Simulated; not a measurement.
# Hg2P2, r2SCAN: a self-consistent calculation at fixed positions

Program: an electronic-structure code (development build), plane waves with its own PAW datasets. The cell is a known structure type with other elements put in, at an estimated volume. It was generated, and needn't be a real material.

## Input

Lengths are in Å, energies in eV and positions fractional. Keys for the starting density, mixing and convergence are left out.

```yaml
crystal:
  lattice:
    - [0.0, 3.918059, 0.0]
    - [3.918059, 0.0, 0.0]
    - [1.95903, 1.95903, -5.834269]
  atoms:
    - { symbol: Hg, position: [0.111, 0.111, 0.778] }
    - { symbol: Hg, position: [0.889, 0.889, 0.222] }
    - { symbol: P, position: [0.323, 0.323, 0.354] }
    - { symbol: P, position: [0.677, 0.677, 0.646] }
kpoints:
  mp_grid: { grid: [5, 5, 3], shift: [0.5, 0.5, 0.0] }
magnetization:
  spin_polarized: false
scf:
  occupations: { method: fermi_dirac }
  lower_state_search: "off"
hamiltonian:
  pseudopotentials: { kind: paw }
  xc: r2scan
basis:
  ecutwfc: 500
```

## Result

- Free energy: -29171.1726 eV per cell, -7292.7931 eV per atom (its zero depends on the PAW datasets)
- Energy extrapolated to zero smearing: -29171.1428 eV per cell
- Valence electrons: 50
- k-points at the start of the run: 24
- Spin: not polarised

Electrons near each atom are the smooth valence density's integral over a sphere (radii in Å: Hg 1.40, P 1.39). The spheres may overlap, only waves up to 11 Å⁻¹ are summed, and the values aren't ionic charges.

| Atom | Electrons |
|---|---|
| Hg 1 | 18.70 |
| Hg 2 | 18.70 |
| P 3 | 4.17 |
| P 4 | 4.17 |

Long-wave Fourier components of the smooth valence density, as its integral over the cell times exp(-iG·r), in electrons:

| h k l | d, Å | Re | Im |
|---|---|---|---|
| 0 0 1 | 5.834 | 1.57 | 0.00 |
| 0 1 0 | 3.714 | 20.1 | 0.00 |
| 0 1 1 | 3.714 | 20.0 | 0.00 |
| 1 0 0 | 3.714 | 20.1 | 0.00 |
| 1 0 1 | 3.714 | 20.0 | 0.00 |
| 0 0 2 | 2.917 | -23.6 | 0.00 |
| 1 -1 0 | 2.771 | 26.0 | 0.00 |
| 1 1 1 | 2.771 | 26.0 | 0.00 |
| 0 1 2 | 2.760 | -8.84 | 0.00 |
| 0 1 -1 | 2.760 | -8.85 | 0.00 |
| 1 0 2 | 2.760 | -8.84 | 0.00 |
| 1 0 -1 | 2.760 | -8.85 | 0.00 |
| 1 -1 1 | 2.503 | 2.45 | 0.00 |
| 1 -1 -1 | 2.503 | 2.45 | 0.00 |

This state isn't known to be the ground state.
